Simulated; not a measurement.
# Yb4Mg4Pd4, r2SCAN: a self-consistent calculation at fixed positions

Program: an electronic-structure code (development build), plane waves with its own PAW datasets. The cell is strained, with displaced atoms. It was generated, and needn't be a real material.

## Input

Lengths are in Å, energies in eV and positions fractional. Keys for the starting density, mixing and convergence are left out.

```yaml
crystal:
  lattice:
    - [7.118823, -0.0545, -0.019933]
    - [-0.031703, 4.115118, 0.058034]
    - [-0.023243, 0.116327, 8.171295]
  atoms:
    - { symbol: Yb, position: [0.042252, 0.252583, 0.671694] }
    - { symbol: Yb, position: [0.465328, 0.759776, 0.172042] }
    - { symbol: Yb, position: [0.525112, 0.249676, 0.823358] }
    - { symbol: Yb, position: [0.962128, 0.73877, 0.325963] }
    - { symbol: Mg, position: [0.137528, 0.258654, 0.055807] }
    - { symbol: Mg, position: [0.353184, 0.729875, 0.562151] }
    - { symbol: Mg, position: [0.644324, 0.244677, 0.444756] }
    - { symbol: Mg, position: [0.85665, 0.748331, 0.93589] }
    - { symbol: Pd, position: [0.269751, 0.247594, 0.373142] }
    - { symbol: Pd, position: [0.229933, 0.753246, 0.878835] }
    - { symbol: Pd, position: [0.765256, 0.248751, 0.120433] }
    - { symbol: Pd, position: [0.739993, 0.748464, 0.627896] }
kpoints:
  mp_grid: { grid: [3, 5, 3], shift: [0.0, 0.0, 0.5] }
magnetization:
  spin_polarized: false
scf:
  occupations: { method: fermi_dirac, width: 0.0353 }
  lower_state_search: standard
hamiltonian:
  pseudopotentials: { kind: paw }
  xc: r2scan
basis:
  ecutwfc: 500
```

## Result

- Free energy: -90879.5750 eV per cell, -7573.2979 eV per atom (its zero depends on the PAW datasets)
- Energy extrapolated to zero smearing: -90879.5554 eV per cell
- Valence electrons: 208
- k-points at the start of the run: 23
- Spin: not polarised

Electrons near each atom are the smooth valence density's integral over a sphere (radii in Å: Yb 1.40, Mg 1.40, Pd 1.40). The spheres may overlap, only waves up to 11 Å⁻¹ are summed, and the values aren't ionic charges.

| Atom | Electrons |
|---|---|
| Yb 1 | 22.11 |
| Yb 2 | 22.10 |
| Yb 3 | 22.10 |
| Yb 4 | 22.09 |
| Mg 5 | 9.21 |
| Mg 6 | 9.19 |
| Mg 7 | 9.17 |
| Mg 8 | 9.20 |
| Pd 9 | 17.47 |
| Pd 10 | 17.51 |
| Pd 11 | 17.47 |
| Pd 12 | 17.48 |

Long-wave Fourier components of the smooth valence density, as its integral over the cell times exp(-iG·r), in electrons:

| h k l | d, Å | Re | Im |
|---|---|---|---|
| 0 0 1 | 8.169 | 0.56 | 1.12 |
| 1 0 0 | 7.118 | 0.45 | -1.62 |
| 1 0 -1 | 5.381 | -14.1 | -0.47 |
| 1 0 1 | 5.353 | -11.4 | 0.06 |
| 0 1 0 | 4.114 | -1.25 | -0.14 |
| 0 0 2 | 4.084 | -19.5 | -0.86 |
| 0 1 1 | 3.716 | 17.4 | 0.23 |
| 0 1 -1 | 3.633 | -13.9 | 1.30 |
| 1 -1 0 | 3.585 | -0.47 | -1.15 |
| 2 0 0 | 3.559 | 6.48 | 1.79 |
| 1 0 -2 | 3.551 | -22.0 | 0.29 |
| 1 1 0 | 3.538 | -4.49 | 1.72 |
| 1 0 2 | 3.534 | 24.4 | 0.87 |
| 1 -1 -1 | 3.317 | -22.1 | -3.19 |

This state isn't known to be the ground state.
